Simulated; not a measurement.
# Ta4O10, PBE: a self-consistent calculation at fixed positions

Program: an electronic-structure code (development build), plane waves with its own PAW datasets. The cell is strained, with displaced atoms. It was generated, and needn't be a real material.

## Input

Lengths are in Å, energies in eV and positions fractional. Keys for the starting density, mixing and convergence are left out.

```yaml
crystal:
  lattice:
    - [6.29784371, 2.38230752, 0.0034015]
    - [6.30434467, -2.39943194, -0.00291082]
    - [1.34223849, -0.00879129, -5.28718979]
  atoms:
    - { symbol: Ta, position: [0.38553752, 0.89045467, 0.73682156] }
    - { symbol: Ta, position: [0.09504609, 0.62725581, 0.75865886] }
    - { symbol: Ta, position: [0.60871201, 0.11538216, 0.25769154] }
    - { symbol: Ta, position: [0.89395173, 0.38685716, 0.22966693] }
    - { symbol: O, position: [0.10117627, 0.91251058, 0.7545159] }
    - { symbol: O, position: [0.88681333, 0.11069798, 0.26259864] }
    - { symbol: O, position: [0.44371541, 0.34511622, 0.00684168] }
    - { symbol: O, position: [0.65706647, 0.56360676, 0.4904921] }
    - { symbol: O, position: [0.55840315, 0.65704662, 0.9925045] }
    - { symbol: O, position: [0.34801067, 0.44644053, 0.49719914] }
    - { symbol: O, position: [0.72922886, 0.86718603, 0.64512885] }
    - { symbol: O, position: [0.11598788, 0.27215129, 0.85210028] }
    - { symbol: O, position: [0.28419801, 0.11471403, 0.36224441] }
    - { symbol: O, position: [0.8623339, 0.74198987, 0.14964743] }
kpoints:
  mp_grid: { grid: [4, 4, 4], shift: [0.5, 0.0, 0.0] }
magnetization:
  spin_polarized: false
scf:
  occupations: { method: fermi_dirac }
  lower_state_search: "off"
hamiltonian:
  pseudopotentials: { kind: paw }
  xc: pbe
basis:
  ecutwfc: 420
```

## Result

- Free energy: -45414.6070 eV per cell, -3243.9005 eV per atom (its zero depends on the PAW datasets)
- Energy extrapolated to zero smearing: -45414.6070 eV per cell
- Valence electrons: 112
- k-points at the start of the run: 32
- Spin: not polarised

Electrons near each atom are the smooth valence density's integral over a sphere (radii in Å: Ta 1.40, O 0.95). The spheres may overlap, only waves up to 11 Å⁻¹ are summed, and the values aren't ionic charges.

| Atom | Electrons |
|---|---|
| Ta 1 | 12.94 |
| Ta 2 | 12.29 |
| Ta 3 | 12.99 |
| Ta 4 | 12.44 |
| O 5 | 5.90 |
| O 6 | 5.90 |
| O 7 | 6.03 |
| O 8 | 5.95 |
| O 9 | 6.01 |
| O 10 | 5.90 |
| O 11 | 5.88 |
| O 12 | 5.84 |
| O 13 | 5.83 |
| O 14 | 5.86 |

Long-wave Fourier components of the smooth valence density, as its integral over the cell times exp(-iG·r), in electrons:

| h k l | d, Å | Re | Im |
|---|---|---|---|
| 1 1 0 | 6.107 | -8.75 | -0.90 |
| 0 0 1 | 5.287 | -0.22 | -0.26 |
| 1 1 1 | 4.596 | 1.69 | -0.21 |
| 0 1 0 | 4.456 | -0.01 | 0.51 |
| 1 0 0 | 4.450 | -1.32 | 1.31 |
| 1 1 -1 | 3.585 | -1.28 | -0.21 |
| 0 1 1 | 3.573 | -26.9 | 0.26 |
| 1 0 1 | 3.561 | 26.1 | 2.22 |
| 1 0 -1 | 3.267 | -18.5 | -1.02 |
| 0 1 -1 | 3.262 | 19.0 | -1.25 |
| 1 2 0 | 3.103 | 0.74 | -1.35 |
| 2 1 0 | 3.097 | 0.06 | -1.11 |
| 2 2 0 | 3.054 | -27.1 | 0.76 |
| 2 2 1 | 2.981 | -0.22 | -0.56 |

This state isn't known to be the ground state.
